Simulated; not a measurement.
# K4H4Pt4, a composed functional: a self-consistent calculation at fixed positions

Program: an electronic-structure code (development build), plane waves with its own PAW datasets. The cell is disordered. It was generated, and needn't be a real material.

## Input

Lengths are in Å, energies in eV and positions fractional. Keys for the starting density, mixing and convergence are left out.

```yaml
crystal:
  lattice:
    - [5.302959, 0.159019, -0.227774]
    - [-0.737068, 5.995088, 0.67304]
    - [0.993304, -1.031489, 6.055261]
  atoms:
    - { symbol: K, position: [0.971867, 0.995708, 0.842264] }
    - { symbol: K, position: [0.439452, 0.014572, 0.105742] }
    - { symbol: K, position: [0.605811, 0.333183, 0.709185] }
    - { symbol: K, position: [0.191104, 0.419056, 0.387808] }
    - { symbol: H, position: [0.380437, 0.025066, 0.759591] }
    - { symbol: H, position: [0.783688, 0.225925, 0.199544] }
    - { symbol: H, position: [0.65051, 0.158335, 0.376916] }
    - { symbol: H, position: [0.42148, 0.664214, 0.950961] }
    - { symbol: Pt, position: [0.803374, 0.704942, 0.519917] }
    - { symbol: Pt, position: [0.353182, 0.855058, 0.516387] }
    - { symbol: Pt, position: [0.933003, 0.002039, 0.302046] }
    - { symbol: Pt, position: [0.652182, 0.616379, 0.167599] }
kpoints:
  mp_grid: { grid: [4, 3, 3], shift: [0.5, 0.5, 0.5] }
magnetization:
  spin_polarized: false
scf:
  occupations: { method: fermi_dirac }
  lower_state_search: "off"
hamiltonian:
  pseudopotentials: { kind: paw }
  xc: { exchange: { b88: 0.28, slater: 0.72 }, correlation: vwn5 }
basis:
  ecutwfc: 420
```

## Result

- Free energy: -55560.7318 eV per cell, -4630.0610 eV per atom (its zero depends on the PAW datasets)
- Energy extrapolated to zero smearing: -55560.6746 eV per cell
- Valence electrons: 112
- k-points at the start of the run: 18
- Spin: not polarised

Electrons near each atom are the smooth valence density's integral over a sphere (radii in Å: K 1.40, H 0.66, Pt 1.40). The spheres may overlap, only waves up to 11 Å⁻¹ are summed, and the values aren't ionic charges.

| Atom | Electrons |
|---|---|
| K 1 | 8.08 |
| K 2 | 8.17 |
| K 3 | 8.02 |
| K 4 | 8.08 |
| H 5 | 0.69 |
| H 6 | 0.61 |
| H 7 | 0.60 |
| H 8 | 0.57 |
| Pt 9 | 17.32 |
| Pt 10 | 17.00 |
| Pt 11 | 17.27 |
| Pt 12 | 17.03 |

Long-wave Fourier components of the smooth valence density, as its integral over the cell times exp(-iG·r), in electrons:

| h k l | d, Å | Re | Im |
|---|---|---|---|
| 0 0 1 | 6.170 | -25.8 | -21.6 |
| 0 1 0 | 6.037 | 15.0 | 26.5 |
| 1 0 0 | 5.256 | -3.50 | 17.7 |
| 0 1 -1 | 4.462 | -7.80 | -13.9 |
| 1 0 1 | 4.229 | 0.01 | 0.07 |
| 0 1 1 | 4.181 | 5.23 | -16.4 |
| 1 -1 0 | 4.150 | 21.9 | -6.98 |
| 1 0 -1 | 3.806 | -12.1 | 6.61 |
| 1 1 0 | 3.800 | 2.98 | -14.4 |
| 1 -1 1 | 3.669 | 15.2 | -13.7 |
| 1 1 1 | 3.289 | 0.52 | 2.63 |
| 1 -1 -1 | 3.255 | -6.88 | 13.8 |
| 1 1 -1 | 3.185 | 10.9 | -4.85 |
| 0 0 2 | 3.085 | 2.18 | -5.00 |

This state isn't known to be the ground state.
